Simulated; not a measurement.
# OsMgBa2O6, r2SCAN +U with spin-orbit coupling: a self-consistent calculation at fixed positions

Program: an electronic-structure code (development build), plane waves with its own PAW datasets. The cell is a known structure type with other elements put in, at an estimated volume. It was generated, and needn't be a real material.

## Input

Lengths are in Å, energies in eV and positions fractional. Keys for the starting density, mixing and convergence are left out.

```yaml
crystal:
  lattice:
    - [0.0, 4.0059334, 4.0059334]
    - [4.0059334, 0.0, 4.0059334]
    - [4.0059334, 4.0059334, 0.0]
  atoms:
    - { symbol: Os, position: [0.0, 0.0, 0.0] }
    - { symbol: Mg, position: [0.5, 0.5, 0.5] }
    - { symbol: Ba, position: [0.25, 0.25, 0.25] }
    - { symbol: Ba, position: [0.75, 0.75, 0.75] }
    - { symbol: O, position: [0.762111198, 0.237888802, 0.237888802] }
    - { symbol: O, position: [0.237888802, 0.762111198, 0.762111198] }
    - { symbol: O, position: [0.237888802, 0.762111198, 0.237888802] }
    - { symbol: O, position: [0.762111198, 0.237888802, 0.762111198] }
    - { symbol: O, position: [0.237888802, 0.237888802, 0.762111198] }
    - { symbol: O, position: [0.762111198, 0.762111198, 0.237888802] }
kpoints:
  mp_grid: { grid: [4, 4, 4], shift: [0.0, 0.0, 0.0] }
magnetization:
  noncollinear: true
  spin_orbit: true
scf:
  occupations: { method: gaussian, width: 0.0147 }
hamiltonian:
  pseudopotentials: { kind: paw_fr }
  xc: r2scan
  hubbard:
    projectors: all-electron-ortho-atomic
    sites: [{ species: Os, l: d, u: 1.63, j: 0.67 }]
basis:
  ecutwfc: 500
```

## Result

- Free energy: -28620.4179 eV per cell, -2862.0418 eV per atom (its zero depends on the PAW datasets)
- Energy extrapolated to zero smearing: -28620.4176 eV per cell
- Valence electrons: 82
- k-points at the start of the run: 8
- Spin: spinor wavefunctions, with every site's spin moment under 0.01 μB

Electrons near each atom are the smooth valence density's integral over a sphere (radii in Å: Os 1.40, Mg 1.40, Ba 1.40, O 0.95). The spheres may overlap, only waves up to 11 Å⁻¹ are summed, and the values aren't ionic charges.

| Atom | Electrons |
|---|---|
| Os 1 | 15.99 |
| Mg 2 | 9.54 |
| Ba 3 | 7.42 |
| Ba 4 | 7.42 |
| O 5 | 5.78 |
| O 6 | 5.78 |
| O 7 | 5.78 |
| O 8 | 5.78 |
| O 9 | 5.78 |
| O 10 | 5.78 |

Eigenvalues of the Hubbard occupation matrices (spin and orbital together):

- Os 1 5d: 0.45 0.45 0.45 0.45 0.47 0.47 0.74 0.74 0.74 0.74

Long-wave Fourier components of the smooth valence density, as its integral over the cell times exp(-iG·r), in electrons:

| h k l | d, Å | Re | Im |
|---|---|---|---|
| 0 0 1 | 4.626 | 6.20 | 0.00 |
| 0 1 0 | 4.626 | 6.20 | 0.00 |
| 1 0 0 | 4.626 | 6.20 | 0.00 |
| 1 1 1 | 4.626 | 6.20 | 0.00 |
| 0 1 1 | 4.006 | 19.0 | 0.00 |
| 1 0 1 | 4.006 | 19.0 | 0.00 |
| 1 1 0 | 4.006 | 19.0 | 0.00 |
| 0 1 -1 | 2.833 | 12.8 | 0.00 |
| 1 0 -1 | 2.833 | 12.8 | 0.00 |
| 1 1 2 | 2.833 | 12.8 | 0.00 |
| 1 2 1 | 2.833 | 12.8 | 0.00 |
| 1 -1 0 | 2.833 | 12.8 | 0.00 |
| 2 1 1 | 2.833 | 12.8 | 0.00 |
| 0 1 2 | 2.416 | -0.10 | 0.00 |

A later search on this cell and these settings reached a state 33 meV per atom lower, so the state above isn't the ground state.
